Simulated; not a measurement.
# Os2Hg2, a composed functional: a self-consistent calculation at fixed positions

Program: an electronic-structure code (development build), plane waves with its own PAW datasets. The cell is a known structure type with other elements put in, then strained and with its atoms displaced. It was generated, and needn't be a real material.

## Input

Lengths are in Å, energies in eV and positions fractional. Keys for the starting density, mixing and convergence are left out.

```yaml
crystal:
  lattice:
    - [4.193656, 0.004945, 0.004161]
    - [0.004945, 4.217205, -0.022448]
    - [0.003096, -0.016703, 3.125482]
  atoms:
    - { symbol: Os, position: [0.026246, 0.514201, 0.453612] }
    - { symbol: Os, position: [0.516591, 0.024095, 0.492019] }
    - { symbol: Hg, position: [0.987526, 0.98002, 0.006642] }
    - { symbol: Hg, position: [0.491292, 0.52726, 0.008356] }
kpoints:
  mp_grid: { grid: [4, 4, 6], shift: [0.5, 0.0, 0.5] }
magnetization:
  spin_polarized: false
scf:
  occupations: { method: fermi_dirac }
  lower_state_search: "off"
hamiltonian:
  pseudopotentials: { kind: paw }
  xc: { exchange: { b88: 0.38, slater: 0.62 }, correlation: pbesol }
basis:
  ecutwfc: 420
```

## Result

- Free energy: -49595.5427 eV per cell, -12398.8857 eV per atom (its zero depends on the PAW datasets)
- Energy extrapolated to zero smearing: -49595.4604 eV per cell
- Valence electrons: 72
- k-points at the start of the run: 48
- Spin: not polarised

Electrons near each atom are the smooth valence density's integral over a sphere (radii in Å: Os 1.40, Hg 1.40). The spheres may overlap, only waves up to 11 Å⁻¹ are summed, and the values aren't ionic charges.

| Atom | Electrons |
|---|---|
| Os 1 | 15.35 |
| Os 2 | 15.27 |
| Hg 3 | 19.48 |
| Hg 4 | 19.47 |

Long-wave Fourier components of the smooth valence density, as its integral over the cell times exp(-iG·r), in electrons:

| h k l | d, Å | Re | Im |
|---|---|---|---|
| 0 1 0 | 4.217 | 0.01 | 3.84 |
| 1 0 0 | 4.194 | -0.12 | -0.35 |
| 0 0 1 | 3.125 | 7.11 | -4.43 |
| 1 1 0 | 2.977 | 6.90 | 5.65 |
| 1 -1 0 | 2.970 | 6.34 | 2.45 |
| 0 1 -1 | 2.524 | -0.46 | 1.71 |
| 1 0 1 | 2.508 | 0.04 | -0.97 |
| 1 0 -1 | 2.504 | 0.65 | 2.25 |
| 0 1 1 | 2.498 | 0.12 | 5.38 |
| 1 -1 1 | 2.163 | 28.7 | 2.55 |
| 1 1 -1 | 2.162 | 27.6 | -3.25 |
| 1 1 1 | 2.149 | 28.4 | -1.02 |
| 1 -1 -1 | 2.143 | 27.9 | 0.21 |
| 0 2 0 | 2.108 | 26.8 | -3.40 |

This state isn't known to be the ground state.
